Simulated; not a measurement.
# Au4Ba2P8, PBE: a self-consistent calculation at fixed positions

Program: an electronic-structure code (development build), plane waves with its own PAW datasets. The cell is a slab in vacuum. It was generated, and needn't be a real material.

## Input

Lengths are in Å, energies in eV and positions fractional. Keys for the starting density, mixing and convergence are left out.

```yaml
crystal:
  lattice:
    - [5.407192, 0.0, 0.0]
    - [-2.012144, -11.066658, 0.0]
    - [0.0, 0.0, 13.211981]
  atoms:
    - { symbol: Au, position: [0.593709, 0.598278, 0.061337] }
    - { symbol: Au, position: [0.348724, 0.987548, 0.18594] }
    - { symbol: Au, position: [0.721027, 0.517688, 0.282697] }
    - { symbol: Au, position: [0.918985, 0.111933, 0.155674] }
    - { symbol: Ba, position: [0.486212, 0.297135, 0.126693] }
    - { symbol: Ba, position: [0.825781, 0.809196, 0.224205] }
    - { symbol: P, position: [0.97522, 0.60123, 0.001026] }
    - { symbol: P, position: [0.222305, 0.610789, 0.127435] }
    - { symbol: P, position: [0.403108, 0.905108, 0.024723] }
    - { symbol: P, position: [0.383699, 0.005057, 0.369695] }
    - { symbol: P, position: [0.36505, 0.503589, 0.349037] }
    - { symbol: P, position: [0.074669, 0.461898, 0.224551] }
    - { symbol: P, position: [0.917734, 0.190368, 0.332181] }
    - { symbol: P, position: [0.293149, 0.179943, 0.374576] }
kpoints:
  mp_grid: { grid: [4, 2, 1], shift: [0.5, 0.5, 0.0] }
magnetization:
  spin_polarized: false
scf:
  occupations: { method: fermi_dirac }
  lower_state_search: "off"
hamiltonian:
  pseudopotentials: { kind: paw }
  xc: pbe
basis:
  ecutwfc: 420
```

## Result

- Free energy: -70539.7683 eV per cell, -5038.5549 eV per atom (its zero depends on the PAW datasets)
- Energy extrapolated to zero smearing: -70539.5760 eV per cell
- Valence electrons: 136
- k-points at the start of the run: 4
- Spin: not polarised

Electrons near each atom are the smooth valence density's integral over a sphere (radii in Å: Au 1.40, Ba 1.40, P 1.39). The spheres may overlap, only waves up to 11 Å⁻¹ are summed, and the values aren't ionic charges.

| Atom | Electrons |
|---|---|
| Au 1 | 18.16 |
| Au 2 | 17.93 |
| Au 3 | 18.24 |
| Au 4 | 17.76 |
| Ba 5 | 7.31 |
| Ba 6 | 7.32 |
| P 7 | 4.72 |
| P 8 | 5.08 |
| P 9 | 4.08 |
| P 10 | 4.48 |
| P 11 | 4.83 |
| P 12 | 4.93 |
| P 13 | 4.36 |
| P 14 | 4.64 |

Long-wave Fourier components of the smooth valence density, as its integral over the cell times exp(-iG·r), in electrons:

| h k l | d, Å | Re | Im |
|---|---|---|---|
| 0 0 1 | 13.212 | 40.6 | -96.7 |
| 0 1 0 | 11.067 | -4.50 | 0.76 |
| 0 1 1 | 8.484 | -7.55 | 8.59 |
| 0 1 -1 | 8.484 | 3.73 | 13.2 |
| 0 0 2 | 6.606 | -28.7 | -34.5 |
| 0 1 2 | 5.672 | -7.66 | -4.15 |
| 0 1 -2 | 5.672 | -10.9 | 22.6 |
| 0 2 0 | 5.533 | 38.4 | -32.0 |
| 1 0 0 | 5.320 | -13.6 | 11.3 |
| 1 -1 0 | 5.169 | 15.2 | -15.2 |
| 0 2 1 | 5.104 | -11.1 | -47.5 |
| 0 2 -1 | 5.104 | 24.1 | 13.8 |
| 1 0 1 | 4.935 | 1.80 | 10.6 |
| 1 0 -1 | 4.935 | -16.6 | 0.18 |

This state isn't known to be the ground state.
